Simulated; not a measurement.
# NRb, a composed functional: a self-consistent calculation at fixed positions

Program: an electronic-structure code (development build), plane waves with its own PAW datasets. The cell is a known structure type with other elements put in, then strained and with its atoms displaced. It was generated, and needn't be a real material.

## Input

Lengths are in Å, energies in eV and positions fractional. Keys for the starting density, mixing and convergence are left out.

```yaml
crystal:
  lattice:
    - [4.337639, -0.003341, 0.008694]
    - [-0.003341, 4.355133, -0.001287]
    - [0.008694, -0.001287, 4.343648]
  atoms:
    - { symbol: "N", position: [0.513106, 0.490456, 0.502413] }
    - { symbol: Rb, position: [0.00496, 0.990058, 0.00718] }
kpoints:
  mp_grid: { grid: [4, 4, 4], shift: [0.0, 0.0, 0.5] }
magnetization:
  spin_polarized: false
scf:
  occupations: { method: fermi_dirac }
  lower_state_search: "off"
hamiltonian:
  pseudopotentials: { kind: paw }
  xc: { exchange: { rpbe: 0.62, slater: 0.38 }, correlation: lda }
basis:
  ecutwfc: 420
```

## Result

- Free energy: -3642.2669 eV per cell, -1821.1334 eV per atom (its zero depends on the PAW datasets)
- Energy extrapolated to zero smearing: -3642.1497 eV per cell
- Valence electrons: 14
- k-points at the start of the run: 32
- Spin: not polarised

Electrons near each atom are the smooth valence density's integral over a sphere (radii in Å: N 1.02, Rb 1.40). The spheres may overlap, only waves up to 11 Å⁻¹ are summed, and the values aren't ionic charges.

| Atom | Electrons |
|---|---|
| N 1 | 4.21 |
| Rb 2 | 7.42 |

Long-wave Fourier components of the smooth valence density, as its integral over the cell times exp(-iG·r), in electrons:

| h k l | d, Å | Re | Im |
|---|---|---|---|
| 0 1 0 | 4.355 | 1.62 | 0.11 |
| 0 0 1 | 4.344 | 1.60 | -0.20 |
| 1 0 0 | 4.338 | 1.63 | 0.17 |
| 0 1 -1 | 3.076 | 7.65 | 0.72 |
| 1 -1 0 | 3.076 | 7.63 | -0.88 |
| 1 0 1 | 3.075 | 7.66 | -0.66 |
| 0 1 1 | 3.075 | 7.68 | 0.23 |
| 1 1 0 | 3.071 | 7.67 | 0.06 |
| 1 0 -1 | 3.063 | 7.65 | -0.17 |
| 1 -1 1 | 2.514 | 0.56 | -0.03 |
| 1 1 1 | 2.510 | 0.56 | 0.06 |
| 1 -1 -1 | 2.506 | 0.57 | 0.18 |
| 1 1 -1 | 2.505 | 0.54 | 0.26 |
| 0 2 0 | 2.178 | 4.49 | 0.55 |

This state isn't known to be the ground state.
